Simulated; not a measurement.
# Re, a composed functional: a self-consistent calculation at fixed positions

Program: an electronic-structure code (development build), plane waves with its own PAW datasets. The system is an isolated atom, molecule or cluster in a periodic box.

## Input

Lengths are in Å, energies in eV and positions fractional. Keys for the starting density, mixing and convergence are left out.

```yaml
crystal:
  lattice:
    - [10.256988, 0.0, 0.0]
    - [0.0, 10.311271, 0.0]
    - [0.0, 0.0, 10.0911]
  atoms:
    - { symbol: Re, position: [0.5, 0.5, 0.5], spin: 5.0 }
kpoints:
  mp_grid: { grid: [1, 1, 1], shift: [0.0, 0.0, 0.0] }
magnetization:
  spin_polarized: true
scf:
  occupations: { method: gaussian, width: 0.0285 }
hamiltonian:
  pseudopotentials: { kind: paw }
  xc: { exchange: { slater: 0.52, b88: 0.48 }, correlation: pbe }
basis:
  ecutwfc: 420
```

## Result

- Free energy: -10695.9327 eV per cell, -10695.9327 eV per atom (its zero depends on the PAW datasets)
- Energy extrapolated to zero smearing: -10695.9327 eV per cell
- Valence electrons: 15
- k-points at the start of the run: 1
- Spin: collinear
- Total spin moment of the cell: about 5.0 μB

Electrons near each atom are the smooth valence density's integral over a sphere (radii in Å: Re 1.40). The spheres may overlap, only waves up to 11 Å⁻¹ are summed, and the values aren't ionic charges. The spin moments are the program's own, from other spheres that don't overlap.

| Atom | Electrons | Spin moment, μB |
|---|---|---|
| Re 1 | 12.92 | 5.00 |

Long-wave Fourier components of the smooth valence density, as its integral over the cell times exp(-iG·r), in electrons:

| h k l | d, Å | Re | Im |
|---|---|---|---|
| 0 1 0 | 10.311 | -14.1 | 0.00 |
| 1 0 0 | 10.257 | -14.1 | 0.00 |
| 0 0 1 | 10.091 | -14.0 | 0.00 |
| 1 1 0 | 7.272 | 13.3 | 0.00 |
| 1 -1 0 | 7.272 | 13.3 | 0.00 |
| 0 1 1 | 7.212 | 13.2 | 0.00 |
| 0 1 -1 | 7.212 | 13.2 | 0.00 |
| 1 0 1 | 7.193 | 13.2 | 0.00 |
| 1 0 -1 | 7.193 | 13.2 | 0.00 |
| 1 1 1 | 5.900 | -12.5 | 0.00 |
| 1 1 -1 | 5.900 | -12.5 | 0.00 |
| 1 -1 1 | 5.900 | -12.5 | 0.00 |
| 1 -1 -1 | 5.900 | -12.5 | 0.00 |
| 0 2 0 | 5.156 | 11.9 | 0.00 |

This state isn't known to be the ground state.
